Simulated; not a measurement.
# NdC2Ru3, BLYP: a self-consistent calculation at fixed positions

Program: an electronic-structure code (development build), plane waves with its own PAW datasets. The cell is a known structure type with other elements put in, then strained and with its atoms displaced. It was generated, and needn't be a real material.

## Input

Lengths are in Å, energies in eV and positions fractional. Keys for the starting density, mixing and convergence are left out.

```yaml
crystal:
  lattice:
    - [5.631185, 0.027983, 0.072483]
    - [-2.791359, 4.927757, -0.060717]
    - [0.039396, -0.015361, 3.092579]
  atoms:
    - { symbol: Nd, position: [0.01076, 0.953122, 0.052815] }
    - { symbol: C, position: [0.293858, 0.638317, 0.888481] }
    - { symbol: C, position: [0.652039, 0.336688, 0.932075] }
    - { symbol: Ru, position: [0.54699, 0.011298, 0.557871] }
    - { symbol: Ru, position: [0.517423, 0.527393, 0.420871] }
    - { symbol: Ru, position: [0.02434, 0.533484, 0.555601] }
kpoints:
  mp_grid: { grid: [4, 4, 6], shift: [0.0, 0.5, 0.0] }
magnetization:
  spin_polarized: false
scf:
  occupations: { method: methfessel_paxton, width: 0.0204 }
  lower_state_search: "off"
hamiltonian:
  pseudopotentials: { kind: paw }
  xc: blyp
basis:
  ecutwfc: 420
```

## Result

- Free energy: -25528.3379 eV per cell, -4254.7230 eV per atom (its zero depends on the PAW datasets)
- Energy extrapolated to zero smearing: -25528.3380 eV per cell
- Valence electrons: 70
- k-points at the start of the run: 48
- Spin: not polarised

Electrons near each atom are the smooth valence density's integral over a sphere (radii in Å: Nd 1.40, C 1.06, Ru 1.40). The spheres may overlap, only waves up to 11 Å⁻¹ are summed, and the values aren't ionic charges.

| Atom | Electrons |
|---|---|
| Nd 1 | 11.73 |
| C 2 | 4.20 |
| C 3 | 3.77 |
| Ru 4 | 15.32 |
| Ru 5 | 15.31 |
| Ru 6 | 15.84 |

Long-wave Fourier components of the smooth valence density, as its integral over the cell times exp(-iG·r), in electrons:

| h k l | d, Å | Re | Im |
|---|---|---|---|
| 0 1 0 | 4.941 | -6.61 | 6.77 |
| 1 0 0 | 4.913 | -5.18 | 2.11 |
| 1 -1 0 | 4.871 | -6.31 | -0.94 |
| 0 0 1 | 3.092 | -16.9 | 2.63 |
| 1 1 0 | 2.856 | 1.66 | 6.66 |
| 1 -2 0 | 2.831 | -0.18 | -2.01 |
| 2 -1 0 | 2.815 | -0.79 | -4.50 |
| 1 -1 1 | 2.643 | 10.3 | -16.8 |
| 1 0 1 | 2.637 | 11.3 | -0.79 |
| 0 1 -1 | 2.633 | 9.67 | -2.46 |
| 0 1 1 | 2.609 | 10.6 | -0.12 |
| 1 0 -1 | 2.596 | 10.0 | -3.62 |
| 1 -1 -1 | 2.579 | 12.3 | 8.56 |
| 0 2 0 | 2.471 | 25.2 | -4.43 |

This state isn't known to be the ground state.
